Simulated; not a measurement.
# K2Se4Nb2, PBE: a self-consistent calculation at fixed positions

Program: an electronic-structure code (development build), plane waves with its own PAW datasets. The cell matches entry 1538427 of the Crystallography Open Database, at 0.998 times its volume per atom.

## Input

Lengths are in Å, energies in eV and positions fractional. Keys for the starting density, mixing and convergence are left out.

```yaml
crystal:
  lattice:
    - [3.477537, 0.0, 0.0]
    - [-1.738768, 3.011637, 0.0]
    - [0.0, 0.0, 17.027938]
  atoms:
    - { symbol: K, position: [0.0, 0.0, 0.0] }
    - { symbol: K, position: [0.0, 0.0, 0.5] }
    - { symbol: Se, position: [0.3333, 0.6667, 0.152] }
    - { symbol: Se, position: [0.6666, 0.3333, 0.652] }
    - { symbol: Se, position: [0.3333, 0.6667, 0.348] }
    - { symbol: Se, position: [0.6667, 0.3334, 0.848] }
    - { symbol: Nb, position: [0.0, 0.0, 0.25] }
    - { symbol: Nb, position: [0.0, 0.0, 0.75] }
kpoints:
  mp_grid: { grid: [6, 6, 1], shift: [0.0, 0.0, 0.0] }
magnetization:
  spin_polarized: false
scf:
  occupations: { method: fermi_dirac }
  lower_state_search: "off"
hamiltonian:
  pseudopotentials: { kind: paw }
  xc: pbe
basis:
  ecutwfc: 420
```

## Result

- Free energy: -34064.1640 eV per cell, -4258.0205 eV per atom (its zero depends on the PAW datasets)
- Energy extrapolated to zero smearing: -34064.1587 eV per cell
- Valence electrons: 108
- k-points at the start of the run: 13
- Spin: not polarised

Electrons near each atom are the smooth valence density's integral over a sphere (radii in Å: K 1.40, Se 1.40, Nb 1.40). The spheres may overlap, only waves up to 11 Å⁻¹ are summed, and the values aren't ionic charges.

| Atom | Electrons |
|---|---|
| K 1 | 7.89 |
| K 2 | 7.89 |
| Se 3 | 15.21 |
| Se 4 | 15.21 |
| Se 5 | 15.21 |
| Se 6 | 15.21 |
| Nb 7 | 11.42 |
| Nb 8 | 11.42 |

Long-wave Fourier components of the smooth valence density, as its integral over the cell times exp(-iG·r), in electrons:

| h k l | d, Å | Re | Im |
|---|---|---|---|
| 0 0 2 | 8.514 | -27.7 | 0.00 |
| 0 0 4 | 4.257 | -9.82 | 0.00 |
| 0 1 0 | 3.012 | 1.87 | 0.00 |
| 1 0 0 | 3.012 | 1.87 | 0.00 |
| 1 -1 0 | 3.012 | 1.86 | -0.01 |
| 0 1 1 | 2.966 | 30.6 | 0.00 |
| 0 1 -1 | 2.966 | -30.6 | 0.01 |
| 1 0 1 | 2.966 | -30.6 | 0.00 |
| 1 0 -1 | 2.966 | 30.6 | 0.01 |
| 1 -1 1 | 2.966 | 30.6 | 0.01 |
| 1 -1 -1 | 2.966 | -30.6 | -0.01 |
| 0 1 2 | 2.839 | 3.91 | -0.01 |
| 0 1 -2 | 2.839 | 3.92 | 0.00 |
| 1 0 2 | 2.839 | 3.91 | 0.01 |

This state isn't known to be the ground state.
